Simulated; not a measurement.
# Mn2Se4Cs4, r2SCAN: a self-consistent calculation at fixed positions

Program: an electronic-structure code (development build), plane waves with its own PAW datasets. The cell is a known structure type with other elements put in, at an estimated volume. It was generated, and needn't be a real material.

## Input

Lengths are in Å, energies in eV and positions fractional. Keys for the starting density, mixing and convergence are left out.

```yaml
crystal:
  lattice:
    - [0.0, 0.0, 6.627056]
    - [7.841086, 0.0, 0.0]
    - [3.920543, 7.119384, -3.313528]
  atoms:
    - { symbol: Mn, position: [0.25, 0.0, 0.0] }
    - { symbol: Mn, position: [0.75, 0.0, 0.0] }
    - { symbol: Se, position: [0.9047, 0.2732, 0.8094] }
    - { symbol: Se, position: [0.0953, 0.7268, 0.1906] }
    - { symbol: Se, position: [0.5953, 0.0826, 0.1906] }
    - { symbol: Se, position: [0.4047, 0.9174, 0.8094] }
    - { symbol: Cs, position: [0.1504, 0.1924, 0.3008] }
    - { symbol: Cs, position: [0.8496, 0.8076, 0.6992] }
    - { symbol: Cs, position: [0.3496, 0.4932, 0.6992] }
    - { symbol: Cs, position: [0.6504, 0.5068, 0.3008] }
kpoints:
  mp_grid: { grid: [3, 3, 3], shift: [0.0, 0.0, 0.0] }
magnetization:
  spin_polarized: false
scf:
  occupations: { method: gaussian, width: 0.0229 }
  lower_state_search: "off"
hamiltonian:
  pseudopotentials: { kind: paw }
  xc: r2scan
basis:
  ecutwfc: 500
```

## Result

- Free energy: -52469.4218 eV per cell, -5246.9422 eV per atom (its zero depends on the PAW datasets)
- Energy extrapolated to zero smearing: -52469.4163 eV per cell
- Valence electrons: 130
- k-points at the start of the run: 8
- Spin: not polarised

Electrons near each atom are the smooth valence density's integral over a sphere (radii in Å: Mn 1.40, Se 1.40, Cs 1.40). The spheres may overlap, only waves up to 11 Å⁻¹ are summed, and the values aren't ionic charges.

| Atom | Electrons |
|---|---|
| Mn 1 | 14.21 |
| Mn 2 | 14.21 |
| Se 3 | 15.06 |
| Se 4 | 15.06 |
| Se 5 | 15.06 |
| Se 6 | 15.06 |
| Cs 7 | 6.69 |
| Cs 8 | 6.69 |
| Cs 9 | 6.69 |
| Cs 10 | 6.69 |

Long-wave Fourier components of the smooth valence density, as its integral over the cell times exp(-iG·r), in electrons:

| h k l | d, Å | Re | Im |
|---|---|---|---|
| 0 0 1 | 7.119 | 40.8 | 0.00 |
| 0 1 0 | 6.869 | 40.1 | 0.00 |
| 0 1 1 | 6.869 | 40.1 | 0.00 |
| 1 1 1 | 4.125 | 28.3 | 0.00 |
| 1 1 -1 | 4.125 | -28.3 | 0.00 |
| 1 -1 0 | 4.125 | -28.3 | 0.00 |
| 1 -1 -2 | 4.125 | 28.3 | 0.00 |
| 0 1 2 | 4.060 | 28.7 | 0.00 |
| 0 1 -1 | 4.060 | 28.7 | 0.00 |
| 0 2 1 | 3.921 | -14.9 | 0.00 |
| 0 0 2 | 3.560 | -25.8 | 0.00 |
| 0 2 0 | 3.434 | 13.3 | 0.00 |
| 0 2 2 | 3.434 | 13.3 | 0.00 |
| 2 0 -1 | 3.313 | 38.9 | 0.00 |

This state isn't known to be the ground state.
